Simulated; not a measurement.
# W2Rh6, PBE: a self-consistent calculation at fixed positions

Program: an electronic-structure code (development build), plane waves with its own PAW datasets. The cell is a slab in vacuum. It was generated, and needn't be a real material.

## Input

Lengths are in Å, energies in eV and positions fractional. Keys for the starting density, mixing and convergence are left out.

```yaml
crystal:
  lattice:
    - [5.427006, 0.0, 0.0]
    - [-2.753873, 4.637919, 0.0]
    - [0.0, 0.0, 11.813788]
  atoms:
    - { symbol: W, position: [0.313591, 0.703014, 0.296319] }
    - { symbol: W, position: [0.67397, 0.342654, 0.068462] }
    - { symbol: Rh, position: [0.821206, 0.672467, 0.282059] }
    - { symbol: Rh, position: [0.183611, 0.856509, 0.096465] }
    - { symbol: Rh, position: [0.27383, 0.120036, 0.268253] }
    - { symbol: Rh, position: [0.142094, 0.332691, 0.096899] }
    - { symbol: Rh, position: [0.751669, 0.144419, 0.287878] }
    - { symbol: Rh, position: [0.600476, 0.805657, 0.095811] }
kpoints:
  mp_grid: { grid: [4, 4, 1], shift: [0.5, 0.0, 0.0] }
magnetization:
  spin_polarized: false
scf:
  occupations: { method: fermi_dirac }
  lower_state_search: "off"
hamiltonian:
  pseudopotentials: { kind: paw }
  xc: pbe
basis:
  ecutwfc: 420
```

## Result

- Free energy: -59179.0447 eV per cell, -7397.3806 eV per atom (its zero depends on the PAW datasets)
- Energy extrapolated to zero smearing: -59178.8710 eV per cell
- Valence electrons: 130
- k-points at the start of the run: 8
- Spin: not polarised

Electrons near each atom are the smooth valence density's integral over a sphere (radii in Å: W 1.40, Rh 1.40). The spheres may overlap, only waves up to 11 Å⁻¹ are summed, and the values aren't ionic charges.

| Atom | Electrons |
|---|---|
| W 1 | 12.49 |
| W 2 | 12.16 |
| Rh 3 | 16.33 |
| Rh 4 | 16.52 |
| Rh 5 | 16.61 |
| Rh 6 | 16.33 |
| Rh 7 | 16.38 |
| Rh 8 | 16.39 |

Long-wave Fourier components of the smooth valence density, as the integral over the cell of the density times exp(-iG·r), in electrons:

| h k l | d, Å | Re | Im |
|---|---|---|---|
| 0 0 1 | 11.814 | 39.8 | -94.8 |
| 0 0 2 | 5.907 | -28.0 | -28.3 |
| 1 -1 0 | 4.702 | -5.32 | -2.35 |
| 1 0 0 | 4.666 | -1.59 | -2.96 |
| 0 1 0 | 4.638 | 9.95 | 4.98 |
| 1 -1 1 | 4.369 | -3.66 | 5.94 |
| 1 -1 -1 | 4.369 | 3.04 | 0.15 |
| 1 0 1 | 4.340 | -3.31 | -5.66 |
| 1 0 -1 | 4.340 | 0.21 | -5.76 |
| 0 1 1 | 4.317 | 3.52 | -9.56 |
| 0 1 -1 | 4.317 | -5.10 | 10.6 |
| 0 0 3 | 3.938 | 20.1 | -7.83 |
| 1 -1 2 | 3.679 | 4.14 | 4.55 |
| 1 -1 -2 | 3.679 | -6.56 | 9.19 |

This state isn't known to be the ground state.
